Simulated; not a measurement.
# Ba2Zn2S2O2, r2SCAN: a self-consistent calculation at fixed positions

Program: an electronic-structure code (development build), plane waves with its own PAW datasets. The cell is a known structure type with other elements put in, at an estimated volume, with no exact symmetry. It was generated, and needn't be a real material.

## Input

Lengths are in Å, energies in eV and positions fractional. Keys for the starting density, mixing and convergence are left out.

```yaml
crystal:
  lattice:
    - [3.84539493, 0.03581111, -0.04666829]
    - [1.86460475, -6.18149306, 0.11531358]
    - [0.07205963, 0.13196961, -5.92577177]
  atoms:
    - { symbol: Ba, position: [0.407533, 0.215538, 0.762271] }
    - { symbol: Ba, position: [0.60191, 0.787532, 0.261545] }
    - { symbol: Zn, position: [0.105173, 0.813984, 0.754322] }
    - { symbol: Zn, position: [0.881781, 0.206245, 0.247214] }
    - { symbol: S, position: [0.690779, 0.603002, 0.750174] }
    - { symbol: S, position: [0.310074, 0.394697, 0.253757] }
    - { symbol: O, position: [0.003232, 0.986672, 0.006668] }
    - { symbol: O, position: [0.982273, 0.995899, 0.507301] }
kpoints:
  mp_grid: { grid: [5, 3, 3], shift: [0.5, 0.5, 0.0] }
magnetization:
  spin_polarized: false
scf:
  occupations: { method: fermi_dirac, width: 0.07 }
  lower_state_search: "off"
hamiltonian:
  pseudopotentials: { kind: paw }
  xc: r2scan
basis:
  ecutwfc: 500
```

## Result

- Free energy: -21539.5738 eV per cell, -2692.4467 eV per atom (its zero depends on the PAW datasets)
- Energy extrapolated to zero smearing: -21539.5738 eV per cell
- Valence electrons: 68
- k-points at the start of the run: 23
- Spin: not polarised

Electrons near each atom are the smooth valence density's integral over a sphere (radii in Å: Ba 1.40, Zn 1.40, S 1.32, O 0.95). The spheres may overlap, only waves up to 11 Å⁻¹ are summed, and the values aren't ionic charges.

| Atom | Electrons |
|---|---|
| Ba 1 | 7.44 |
| Ba 2 | 7.43 |
| Zn 3 | 12.21 |
| Zn 4 | 11.83 |
| S 5 | 5.50 |
| S 6 | 5.54 |
| O 7 | 5.78 |
| O 8 | 5.74 |

Long-wave Fourier components of the smooth valence density, as the integral over the cell of the density times exp(-iG·r), in electrons:

| h k l | d, Å | Re | Im |
|---|---|---|---|
| 0 1 0 | 6.194 | 13.9 | 0.12 |
| 0 0 1 | 5.920 | 0.39 | 0.04 |
| 0 1 -1 | 4.378 | 12.7 | -1.41 |
| 0 1 1 | 4.188 | -12.4 | 0.67 |
| 1 0 0 | 3.690 | 13.8 | 1.29 |
| 1 1 0 | 3.653 | 17.1 | 0.92 |
| 1 0 1 | 3.183 | 10.3 | -0.56 |
| 1 1 1 | 3.122 | -7.66 | 0.43 |
| 0 2 0 | 3.097 | -9.06 | 2.86 |
| 1 1 -1 | 3.096 | 8.39 | -0.44 |
| 1 0 -1 | 3.082 | -9.51 | -1.27 |
| 0 0 2 | 2.960 | -19.4 | 0.47 |
| 1 -1 0 | 2.839 | 9.55 | -0.78 |
| 0 2 -1 | 2.796 | 2.42 | -1.02 |

This state isn't known to be the ground state.
